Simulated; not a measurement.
# CrGa15N16, PBE +U: a self-consistent calculation at fixed positions

Program: an electronic-structure code (development build), plane waves with its own PAW datasets. The cell is a crystal's, with a point defect. It was generated, and needn't be a real material.

## Input

Lengths are in Å, energies in eV and positions fractional. Keys for the starting density, mixing and convergence are left out.

```yaml
crystal:
  lattice:
    - [6.37824393, 0.0, 0.0]
    - [-3.18912196, 5.52372127, 0.0]
    - [0.0, 0.0, 10.30086394]
  atoms:
    - { symbol: Cr, position: [0.166666667, 0.833333333, 0.0], spin: 3.0 }
    - { symbol: Ga, position: [0.166666667, 0.833333333, 0.5] }
    - { symbol: Ga, position: [0.166666667, 0.333333333, 0.0] }
    - { symbol: Ga, position: [0.166666667, 0.333333333, 0.5] }
    - { symbol: Ga, position: [0.666666667, 0.833333333, 0.0] }
    - { symbol: Ga, position: [0.666666667, 0.833333333, 0.5] }
    - { symbol: Ga, position: [0.666666667, 0.333333333, 0.0] }
    - { symbol: Ga, position: [0.666666667, 0.333333333, 0.5] }
    - { symbol: Ga, position: [0.333333333, 0.666666667, 0.25] }
    - { symbol: Ga, position: [0.333333333, 0.666666667, 0.75] }
    - { symbol: Ga, position: [0.333333333, 0.166666667, 0.25] }
    - { symbol: Ga, position: [0.333333333, 0.166666667, 0.75] }
    - { symbol: Ga, position: [0.833333333, 0.666666667, 0.25] }
    - { symbol: Ga, position: [0.833333333, 0.666666667, 0.75] }
    - { symbol: Ga, position: [0.833333333, 0.166666667, 0.25] }
    - { symbol: Ga, position: [0.833333333, 0.166666667, 0.75] }
    - { symbol: "N", position: [0.166666667, 0.833333333, 0.191952351] }
    - { symbol: "N", position: [0.166666667, 0.833333333, 0.6895] }
    - { symbol: "N", position: [0.166666667, 0.333333333, 0.1895] }
    - { symbol: "N", position: [0.166666667, 0.333333333, 0.6895] }
    - { symbol: "N", position: [0.666666667, 0.833333333, 0.1895] }
    - { symbol: "N", position: [0.666666667, 0.833333333, 0.6895] }
    - { symbol: "N", position: [0.666666667, 0.333333333, 0.1895] }
    - { symbol: "N", position: [0.666666667, 0.333333333, 0.6895] }
    - { symbol: "N", position: [0.333333333, 0.666666667, 0.4395] }
    - { symbol: "N", position: [0.335499254, 0.664500746, 0.938713771] }
    - { symbol: "N", position: [0.333333333, 0.166666667, 0.4395] }
    - { symbol: "N", position: [0.335499254, 0.170998509, 0.938713771] }
    - { symbol: "N", position: [0.833333333, 0.666666667, 0.4395] }
    - { symbol: "N", position: [0.829001491, 0.664500746, 0.938713771] }
    - { symbol: "N", position: [0.833333333, 0.166666667, 0.4395] }
    - { symbol: "N", position: [0.833333333, 0.166666667, 0.9395] }
kpoints:
  mp_grid: { grid: [3, 3, 2], shift: [0.0, 0.0, 0.5] }
magnetization:
  spin_polarized: true
scf:
  occupations: { method: fermi_dirac }
hamiltonian:
  pseudopotentials: { kind: paw }
  xc: pbe
  hubbard:
    projectors: all-electron-ortho-atomic
    sites: [{ species: Cr, l: d, u_eff: 2.95 }]
basis:
  ecutwfc: 420
```

## Result

- Free energy: -66277.6157 eV per cell, -2071.1755 eV per atom (its zero depends on the PAW datasets)
- Energy extrapolated to zero smearing: -66277.5914 eV per cell
- Valence electrons: 289
- k-points at the start of the run: 4
- Spin: collinear

Electrons near each atom are the smooth valence density's integral over a sphere (radii in Å: Cr 1.40, Ga 1.40, N 1.02). The spheres may overlap, only waves up to 11 Å⁻¹ are summed, and the values aren't ionic charges. The spin moments are the program's own, from other spheres that don't overlap.

| Atom | Electrons | Spin moment, μB |
|---|---|---|
| Cr 1 | 13.98 | 2.48 |
| Ga 2 | 13.01 | 0.00 |
| Ga 3 | 13.03 | 0.01 |
| Ga 4 | 13.02 | 0.00 |
| Ga 5 | 13.03 | 0.01 |
| Ga 6 | 13.02 | 0.00 |
| Ga 7 | 13.03 | 0.01 |
| Ga 8 | 13.02 | 0.00 |
| Ga 9 | 13.02 | 0.00 |
| Ga 10 | 13.02 | 0.00 |
| Ga 11 | 13.02 | 0.00 |
| Ga 12 | 13.02 | 0.00 |
| Ga 13 | 13.02 | 0.00 |
| Ga 14 | 13.02 | 0.00 |
| Ga 15 | 13.01 | 0.00 |
| Ga 16 | 13.02 | 0.00 |
| N 17 | 5.03 | -0.05 |
| N 18 | 5.01 | 0.00 |
| N 19 | 5.02 | 0.00 |
| N 20 | 5.01 | 0.00 |
| N 21 | 5.02 | 0.00 |
| N 22 | 5.01 | 0.00 |
| N 23 | 5.02 | 0.00 |
| N 24 | 5.01 | 0.00 |
| N 25 | 5.02 | 0.00 |
| N 26 | 5.02 | -0.07 |
| N 27 | 5.02 | 0.00 |
| N 28 | 5.02 | -0.07 |
| N 29 | 5.02 | 0.00 |
| N 30 | 5.02 | -0.07 |
| N 31 | 5.01 | 0.00 |
| N 32 | 5.01 | 0.00 |

Eigenvalues of the Hubbard occupation matrices (spin up; spin down):

- Cr 1 3d: 0.35 0.73 0.73 0.99 0.99; 0.07 0.07 0.18 0.18 0.21

Long-wave Fourier components of the smooth valence density, as its integral over the cell times exp(-iG·r), in electrons:

| h k l | d, Å | Re | Im |
|---|---|---|---|
| 0 0 1 | 10.301 | 0.84 | 0.03 |
| 0 1 0 | 5.524 | 0.15 | 0.53 |
| 1 0 0 | 5.524 | 0.15 | -0.53 |
| 1 -1 0 | 5.524 | -0.15 | -0.53 |
| 0 0 2 | 5.150 | 0.57 | 0.19 |
| 0 1 1 | 4.868 | 0.18 | 0.32 |
| 0 1 -1 | 4.868 | 0.06 | 0.55 |
| 1 0 1 | 4.868 | 0.06 | -0.55 |
| 1 0 -1 | 4.868 | 0.18 | -0.32 |
| 1 -1 1 | 4.868 | -0.18 | -0.32 |
| 1 -1 -1 | 4.868 | -0.06 | -0.55 |
| 0 1 2 | 3.767 | 0.10 | 0.17 |
| 0 1 -2 | 3.767 | 0.11 | 0.42 |
| 1 0 2 | 3.767 | 0.11 | -0.42 |

This state isn't known to be the ground state.
